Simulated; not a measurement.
# BaCeO3, PBEsol +U with spin-orbit coupling: a self-consistent calculation at fixed positions

Program: an electronic-structure code (development build), plane waves with its own PAW datasets. The cell matches entry 1010406 of the Crystallography Open Database, at 1.037 times its volume per atom.

## Input

Lengths are in Å, energies in eV and positions fractional. Keys for the starting density, mixing and convergence are left out.

```yaml
crystal:
  lattice:
    - [4.430524, 0.0, 0.0]
    - [0.0, 4.430524, 0.0]
    - [0.0, 0.0, 4.430524]
  atoms:
    - { symbol: Ba, position: [0.0, 0.0, 0.0] }
    - { symbol: Ce, position: [0.5, 0.5, 0.5], spin: 1, spin_axis: [0.0, 0.0, 1.0] }
    - { symbol: O, position: [0.5, 0.5, 0.0] }
    - { symbol: O, position: [0.0, 0.5, 0.5] }
    - { symbol: O, position: [0.5, 0.0, 0.5] }
kpoints:
  mp_grid: { grid: [4, 4, 4], shift: [0.0, 0.0, 0.0] }
magnetization:
  noncollinear: true
  spin_orbit: true
scf:
  occupations: { method: gaussian, width: 0.1796 }
hamiltonian:
  pseudopotentials: { kind: paw_fr }
  xc: pbesol
  hubbard:
    sites: [{ species: Ce, l: f, u_eff: 7.34 }]
    projectors: all-electron-ortho-atomic
basis:
  ecutwfc: 420
```

## Result

- Free energy: -14045.7591 eV per cell, -2809.1518 eV per atom (its zero depends on the PAW datasets)
- Energy extrapolated to zero smearing: -14045.7591 eV per cell
- Valence electrons: 40
- k-points at the start of the run: 18
- Spin: spinor wavefunctions, with every site's spin moment under 0.01 μB

Electrons near each atom are the smooth valence density's integral over a sphere (radii in Å: Ba 1.40, Ce 1.40, O 0.95). The spheres may overlap, only waves up to 11 Å⁻¹ are summed, and the values aren't ionic charges.

| Atom | Electrons |
|---|---|
| Ba 1 | 7.30 |
| Ce 2 | 9.58 |
| O 3 | 5.66 |
| O 4 | 5.66 |
| O 5 | 5.66 |

Eigenvalues of the Hubbard occupation matrices (spin and orbital together):

- Ce 2 4f: 0.00 0.00 0.02 0.02 0.02 0.02 0.02 0.02 0.08 0.08 0.09 0.09 0.09 0.09

Long-wave Fourier components of the smooth valence density, as its integral over the cell times exp(-iG·r), in electrons:

| h k l | d, Å | Re | Im |
|---|---|---|---|
| 0 0 1 | 4.431 | -6.97 | 0.00 |
| 0 1 0 | 4.431 | -6.97 | 0.00 |
| 1 0 0 | 4.431 | -6.97 | 0.00 |
| 0 1 1 | 3.133 | 3.81 | 0.00 |
| 0 1 -1 | 3.133 | 3.81 | 0.00 |
| 1 0 1 | 3.133 | 3.81 | 0.00 |
| 1 0 -1 | 3.133 | 3.81 | 0.00 |
| 1 1 0 | 3.133 | 3.81 | 0.00 |
| 1 -1 0 | 3.133 | 3.81 | 0.00 |
| 1 1 1 | 2.558 | 11.2 | 0.00 |
| 1 1 -1 | 2.558 | 11.2 | 0.00 |
| 1 -1 1 | 2.558 | 11.2 | 0.00 |
| 1 -1 -1 | 2.558 | 11.2 | 0.00 |
| 0 0 2 | 2.215 | 14.0 | 0.00 |

This state isn't known to be the ground state. An open f shell has many self-consistent states, and a run often ends in a higher one.
